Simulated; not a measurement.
# SnMnF6, PBE: a self-consistent calculation at fixed positions

Program: an electronic-structure code (development build), plane waves with its own PAW datasets. The cell is strained, with displaced atoms. It was generated, and needn't be a real material.

## Input

Lengths are in Å, energies in eV and positions fractional. Keys for the starting density, mixing and convergence are left out.

```yaml
crystal:
  lattice:
    - [2.637135, 4.737605, -0.10603]
    - [-2.776376, 4.817996, 0.038152]
    - [-0.079166, -3.219334, 4.719629]
  atoms:
    - { symbol: Sn, position: [0.968111, 0.011971, 0.996713] }
    - { symbol: Mn, position: [0.540332, 0.508275, 0.518082] }
    - { symbol: F, position: [0.456481, 0.777278, 0.259784] }
    - { symbol: F, position: [0.044295, 0.388424, 0.248824] }
    - { symbol: F, position: [0.777825, 0.036112, 0.233025] }
    - { symbol: F, position: [0.604943, 0.192309, 0.765555] }
    - { symbol: F, position: [0.011573, 0.548929, 0.729501] }
    - { symbol: F, position: [0.168345, 0.989237, 0.709574] }
kpoints:
  mp_grid: { grid: [4, 4, 4], shift: [0.0, 0.5, 0.0] }
magnetization:
  spin_polarized: false
scf:
  occupations: { method: fermi_dirac }
  lower_state_search: "off"
hamiltonian:
  pseudopotentials: { kind: paw }
  xc: pbe
basis:
  ecutwfc: 420
```

## Result

- Free energy: -14768.7325 eV per cell, -1846.0916 eV per atom (its zero depends on the PAW datasets)
- Energy extrapolated to zero smearing: -14768.5618 eV per cell
- Valence electrons: 71
- k-points at the start of the run: 32
- Spin: not polarised

Electrons near each atom are the smooth valence density's integral over a sphere (radii in Å: Sn 1.40, Mn 1.40, F 0.96). The spheres may overlap, only waves up to 11 Å⁻¹ are summed, and the values aren't ionic charges.

| Atom | Electrons |
|---|---|
| Sn 1 | 12.63 |
| Mn 2 | 13.49 |
| F 3 | 6.60 |
| F 4 | 6.67 |
| F 5 | 6.67 |
| F 6 | 6.79 |
| F 7 | 6.60 |
| F 8 | 6.59 |

Long-wave Fourier components of the smooth valence density, as its integral over the cell times exp(-iG·r), in electrons:

| h k l | d, Å | Re | Im |
|---|---|---|---|
| 0 0 1 | 4.692 | -3.27 | 1.36 |
| 0 1 0 | 4.570 | 3.06 | -2.97 |
| 1 1 -1 | 4.544 | 4.82 | 3.97 |
| 1 0 0 | 4.342 | 3.73 | 5.65 |
| 1 0 -1 | 3.976 | 14.9 | -0.56 |
| 1 1 0 | 3.924 | 17.4 | -2.34 |
| 0 1 -1 | 3.876 | 16.7 | -1.73 |
| 0 1 1 | 2.886 | 21.2 | -3.38 |
| 1 1 -2 | 2.854 | 21.6 | -0.33 |
| 1 2 -1 | 2.780 | 0.75 | -1.93 |
| 1 0 1 | 2.735 | 18.9 | 2.84 |
| 2 1 -1 | 2.708 | 4.19 | -1.64 |
| 1 -1 0 | 2.703 | 4.04 | 5.56 |
| 1 0 -2 | 2.467 | -4.74 | 4.32 |

This state isn't known to be the ground state.
